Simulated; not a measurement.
# WBa2ZnCl6, r2SCAN: a self-consistent calculation at fixed positions

Program: an electronic-structure code (development build), plane waves with its own PAW datasets. The cell is a known structure type with other elements put in, then strained and with its atoms displaced. It was generated, and needn't be a real material.

## Input

Lengths are in Å, energies in eV and positions fractional. Keys for the starting density, mixing and convergence are left out.

```yaml
crystal:
  lattice:
    - [-0.072077, 4.666237, 4.845229]
    - [4.906415, -0.115251, 4.888402]
    - [4.856395, 4.659391, -0.065231]
  atoms:
    - { symbol: W, position: [0.991492, 0.008687, 0.00615] }
    - { symbol: Ba, position: [0.240741, 0.258039, 0.251243] }
    - { symbol: Ba, position: [0.736583, 0.757342, 0.737266] }
    - { symbol: Zn, position: [0.511545, 0.490495, 0.48704] }
    - { symbol: Cl, position: [0.770919, 0.23839, 0.216631] }
    - { symbol: Cl, position: [0.204966, 0.798606, 0.229461] }
    - { symbol: Cl, position: [0.223226, 0.783816, 0.782634] }
    - { symbol: Cl, position: [0.760456, 0.22416, 0.78664] }
    - { symbol: Cl, position: [0.212515, 0.223339, 0.785817] }
    - { symbol: Cl, position: [0.7715, 0.770243, 0.221755] }
kpoints:
  mp_grid: { grid: [3, 3, 3], shift: [0.5, 0.0, 0.0] }
magnetization:
  spin_polarized: false
scf:
  occupations: { method: fermi_dirac }
  lower_state_search: "off"
hamiltonian:
  pseudopotentials: { kind: paw }
  xc: r2scan
basis:
  ecutwfc: 500
```

## Result

- Free energy: -32162.2334 eV per cell, -3216.2233 eV per atom (its zero depends on the PAW datasets)
- Energy extrapolated to zero smearing: -32162.1340 eV per cell
- Valence electrons: 88
- k-points at the start of the run: 14
- Spin: not polarised

Electrons near each atom are the smooth valence density's integral over a sphere (radii in Å: W 1.40, Ba 1.40, Zn 1.40, Cl 1.28). The spheres may overlap, only waves up to 11 Å⁻¹ are summed, and the values aren't ionic charges.

| Atom | Electrons |
|---|---|
| W 1 | 14.04 |
| Ba 2 | 7.29 |
| Ba 3 | 7.29 |
| Zn 4 | 11.15 |
| Cl 5 | 6.53 |
| Cl 6 | 6.64 |
| Cl 7 | 6.47 |
| Cl 8 | 6.57 |
| Cl 9 | 6.54 |
| Cl 10 | 6.45 |

Long-wave Fourier components of the smooth valence density, as its integral over the cell times exp(-iG·r), in electrons:

| h k l | d, Å | Re | Im |
|---|---|---|---|
| 0 1 0 | 5.674 | 6.76 | -1.52 |
| 1 0 0 | 5.605 | 6.40 | 1.68 |
| 0 0 1 | 5.595 | 6.90 | -1.46 |
| 1 1 1 | 5.494 | 6.66 | -1.20 |
| 0 1 1 | 4.916 | 20.1 | -0.12 |
| 1 1 0 | 4.898 | 20.3 | -1.29 |
| 1 0 1 | 4.718 | 20.3 | -1.12 |
| 1 0 -1 | 3.479 | 18.8 | 0.38 |
| 1 2 1 | 3.462 | 18.5 | 0.13 |
| 1 -1 0 | 3.448 | 18.8 | -1.08 |
| 0 1 -1 | 3.437 | 18.8 | -1.84 |
| 1 1 2 | 3.362 | 18.2 | 2.50 |
| 2 1 1 | 3.361 | 18.1 | -0.59 |
| 0 2 1 | 2.976 | -1.23 | -2.73 |

This state isn't known to be the ground state.
